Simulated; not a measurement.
# AuCl4Tl2, PBEsol: a self-consistent calculation at fixed positions

Program: an electronic-structure code (development build), plane waves with its own PAW datasets. The cell is a known structure type with other elements put in, then strained and with its atoms displaced. It was generated, and needn't be a real material.

## Input

Lengths are in Å, energies in eV and positions fractional. Keys for the starting density, mixing and convergence are left out.

```yaml
crystal:
  lattice:
    - [7.395577, -0.040537, 0.00561]
    - [-0.040537, 7.307592, 0.007965]
    - [0.003354, 0.004762, 4.389605]
  atoms:
    - { symbol: Au, position: [0.016392, 0.975886, 0.050579] }
    - { symbol: Cl, position: [0.202394, 0.197324, 0.000657] }
    - { symbol: Cl, position: [0.773147, 0.236232, 0.974111] }
    - { symbol: Cl, position: [0.743823, 0.796688, 0.998775] }
    - { symbol: Cl, position: [0.207849, 0.758626, 0.040406] }
    - { symbol: Tl, position: [0.9879, 0.506683, 0.440041] }
    - { symbol: Tl, position: [0.502236, 0.999504, 0.491028] }
kpoints:
  mp_grid: { grid: [3, 3, 4], shift: [0.0, 0.5, 0.5] }
magnetization:
  spin_polarized: false
scf:
  occupations: { method: fermi_dirac, width: 0.095 }
  lower_state_search: "off"
hamiltonian:
  pseudopotentials: { kind: paw }
  xc: pbesol
basis:
  ecutwfc: 420
```

## Result

- Free energy: -39844.8305 eV per cell, -5692.1186 eV per atom (its zero depends on the PAW datasets)
- Energy extrapolated to zero smearing: -39844.7787 eV per cell
- Valence electrons: 73
- k-points at the start of the run: 18
- Spin: not polarised

Electrons near each atom are the smooth valence density's integral over a sphere (radii in Å: Au 1.40, Cl 1.28, Tl 1.40). The spheres may overlap, only waves up to 11 Å⁻¹ are summed, and the values aren't ionic charges.

| Atom | Electrons |
|---|---|
| Au 1 | 18.22 |
| Cl 2 | 6.39 |
| Cl 3 | 6.12 |
| Cl 4 | 6.19 |
| Cl 5 | 6.38 |
| Tl 6 | 11.10 |
| Tl 7 | 11.09 |

Long-wave Fourier components of the smooth valence density, as its integral over the cell times exp(-iG·r), in electrons:

| h k l | d, Å | Re | Im |
|---|---|---|---|
| 1 0 0 | 7.395 | 21.4 | -0.24 |
| 0 1 0 | 7.307 | 21.8 | 3.15 |
| 1 -1 0 | 5.227 | -4.81 | -3.86 |
| 1 1 0 | 5.169 | -3.29 | -0.54 |
| 0 0 1 | 4.390 | 16.4 | -9.01 |
| 1 0 1 | 3.777 | 14.4 | -8.65 |
| 1 0 -1 | 3.772 | 18.6 | 5.44 |
| 0 1 1 | 3.767 | 18.3 | -0.05 |
| 0 1 -1 | 3.759 | 13.0 | 3.16 |
| 2 0 0 | 3.698 | 13.5 | -5.59 |
| 0 2 0 | 3.654 | 13.4 | 2.81 |
| 1 -1 -1 | 3.362 | 28.5 | -1.20 |
| 1 -1 1 | 3.361 | 24.9 | -1.76 |
| 1 1 1 | 3.350 | 27.8 | -1.10 |

This state isn't known to be the ground state.
